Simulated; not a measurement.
# OH, PBE: a self-consistent calculation at fixed positions

Program: an electronic-structure code (development build), plane waves with its own PAW datasets. The system is an isolated atom, molecule or cluster in a periodic box.

## Input

Lengths are in Å, energies in eV and positions fractional. Keys for the starting density, mixing and convergence are left out.

```yaml
crystal:
  lattice:
    - [10.541359, 0.0, 0.0]
    - [0.0, 10.122219, 0.0]
    - [0.0, 0.0, 9.853164]
  atoms:
    - { symbol: O, position: [0.459147564, 0.51854031, 0.503609081], spin: 1.0 }
    - { symbol: H, position: [0.540852436, 0.48145969, 0.496390919], spin: 0.0 }
kpoints:
  mp_grid: { grid: [1, 1, 1], shift: [0.0, 0.0, 0.0] }
magnetization:
  spin_polarized: true
scf:
  occupations: { method: fermi_dirac }
hamiltonian:
  pseudopotentials: { kind: paw }
  xc: pbe
basis:
  ecutwfc: 420
```

## Result

- Free energy: -580.1776 eV per cell, -290.0888 eV per atom (its zero depends on the PAW datasets)
- Energy extrapolated to zero smearing: -580.1709 eV per cell
- Valence electrons: 7
- k-points at the start of the run: 1
- Spin: collinear
- Total spin moment of the cell: about 1.0 μB

Electrons near each atom are the smooth valence density's integral over a sphere (radii in Å: O 0.95, H 0.66). The spheres may overlap, only waves up to 11 Å⁻¹ are summed, and the values aren't ionic charges. The spin moments are the program's own, from other spheres that don't overlap.

| Atom | Electrons | Spin moment, μB |
|---|---|---|
| O 1 | 5.51 | 0.30 |
| H 2 | 1.12 | 0.00 |

Long-wave Fourier components of the smooth valence density, as its integral over the cell times exp(-iG·r), in electrons:

| h k l | d, Å | Re | Im |
|---|---|---|---|
| 1 0 0 | 10.541 | -6.57 | -1.40 |
| 0 1 0 | 10.122 | -6.73 | 0.64 |
| 0 0 1 | 9.853 | -6.72 | 0.12 |
| 1 1 0 | 7.301 | 6.52 | 0.75 |
| 1 -1 0 | 7.301 | 6.11 | 1.94 |
| 1 0 1 | 7.198 | 6.33 | 1.23 |
| 1 0 -1 | 7.198 | 6.27 | 1.46 |
| 0 1 1 | 7.060 | 6.45 | -0.73 |
| 0 1 -1 | 7.060 | 6.48 | -0.50 |
| 1 1 1 | 5.866 | -6.28 | -0.60 |
| 1 1 -1 | 5.866 | -6.25 | -0.83 |
| 1 -1 1 | 5.866 | -5.92 | -1.76 |
| 1 -1 -1 | 5.866 | -5.83 | -1.97 |
| 2 0 0 | 5.271 | 5.40 | 2.46 |

This state isn't known to be the ground state.
